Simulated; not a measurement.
# Zn6Dy2Ge3, r2SCAN: a self-consistent calculation at fixed positions

Program: an electronic-structure code (development build), plane waves with its own PAW datasets. The cell is a known structure type with other elements put in, then strained and with its atoms displaced. It was generated, and needn't be a real material.

## Input

Lengths are in Å, energies in eV and positions fractional. Keys for the starting density, mixing and convergence are left out.

```yaml
crystal:
  lattice:
    - [7.600506, 0.04548, 0.061908]
    - [-3.760866, 6.590354, -0.016033]
    - [0.032954, 0.009172, 3.914405]
  atoms:
    - { symbol: Zn, position: [0.197841, 0.005916, 0.006357] }
    - { symbol: Zn, position: [0.821169, 0.82101, 0.99745] }
    - { symbol: Zn, position: [0.016925, 0.200543, 0.977742] }
    - { symbol: Dy, position: [0.333412, 0.656548, 0.987827] }
    - { symbol: Dy, position: [0.671485, 0.329537, 0.997917] }
    - { symbol: Ge, position: [0.372498, 0.990829, 0.50109] }
    - { symbol: Ge, position: [0.631165, 0.628801, 0.472782] }
    - { symbol: Ge, position: [0.981169, 0.358111, 0.499023] }
    - { symbol: Zn, position: [0.700158, 0.002395, 0.500323] }
    - { symbol: Zn, position: [0.272309, 0.28287, 0.506284] }
    - { symbol: Zn, position: [0.98984, 0.702453, 0.52318] }
kpoints:
  mp_grid: { grid: [3, 3, 5], shift: [0.0, 0.5, 0.5] }
magnetization:
  spin_polarized: false
scf:
  occupations: { method: fermi_dirac }
  lower_state_search: standard
hamiltonian:
  pseudopotentials: { kind: paw }
  xc: r2scan
basis:
  ecutwfc: 500
```

## Result

- Free energy: -54094.1055 eV per cell, -4917.6460 eV per atom (its zero depends on the PAW datasets)
- Energy extrapolated to zero smearing: -54093.7835 eV per cell
- Valence electrons: 154
- k-points at the start of the run: 23
- Spin: not polarised

Electrons near each atom are the smooth valence density's integral over a sphere (radii in Å: Zn 1.40, Dy 1.40, Ge 1.40). The spheres may overlap, only waves up to 11 Å⁻¹ are summed, and the values aren't ionic charges.

| Atom | Electrons |
|---|---|
| Zn 1 | 11.59 |
| Zn 2 | 11.52 |
| Zn 3 | 11.68 |
| Dy 4 | 17.83 |
| Dy 5 | 17.82 |
| Ge 6 | 13.24 |
| Ge 7 | 13.21 |
| Ge 8 | 13.32 |
| Zn 9 | 11.37 |
| Zn 10 | 11.37 |
| Zn 11 | 11.34 |

Long-wave Fourier components of the smooth valence density, as its integral over the cell times exp(-iG·r), in electrons:

| h k l | d, Å | Re | Im |
|---|---|---|---|
| 1 0 0 | 6.623 | 3.11 | 0.60 |
| 0 1 0 | 6.613 | 2.19 | -2.13 |
| 1 -1 0 | 6.556 | 0.92 | 1.33 |
| 0 0 1 | 3.914 | -3.47 | 2.37 |
| 1 1 0 | 3.833 | -0.85 | -17.7 |
| 2 -1 0 | 3.800 | 5.03 | 9.87 |
| 1 -2 0 | 3.794 | -1.35 | -16.8 |
| 1 0 1 | 3.394 | 3.49 | 0.31 |
| 1 -1 1 | 3.378 | 2.29 | -1.79 |
| 0 1 1 | 3.375 | 0.94 | -0.54 |
| 0 1 -1 | 3.362 | -0.38 | -1.16 |
| 1 0 -1 | 3.345 | -0.53 | -5.52 |
| 1 -1 -1 | 3.343 | 4.24 | 1.74 |
| 2 0 0 | 3.312 | -16.2 | 0.89 |

This state isn't known to be the ground state.
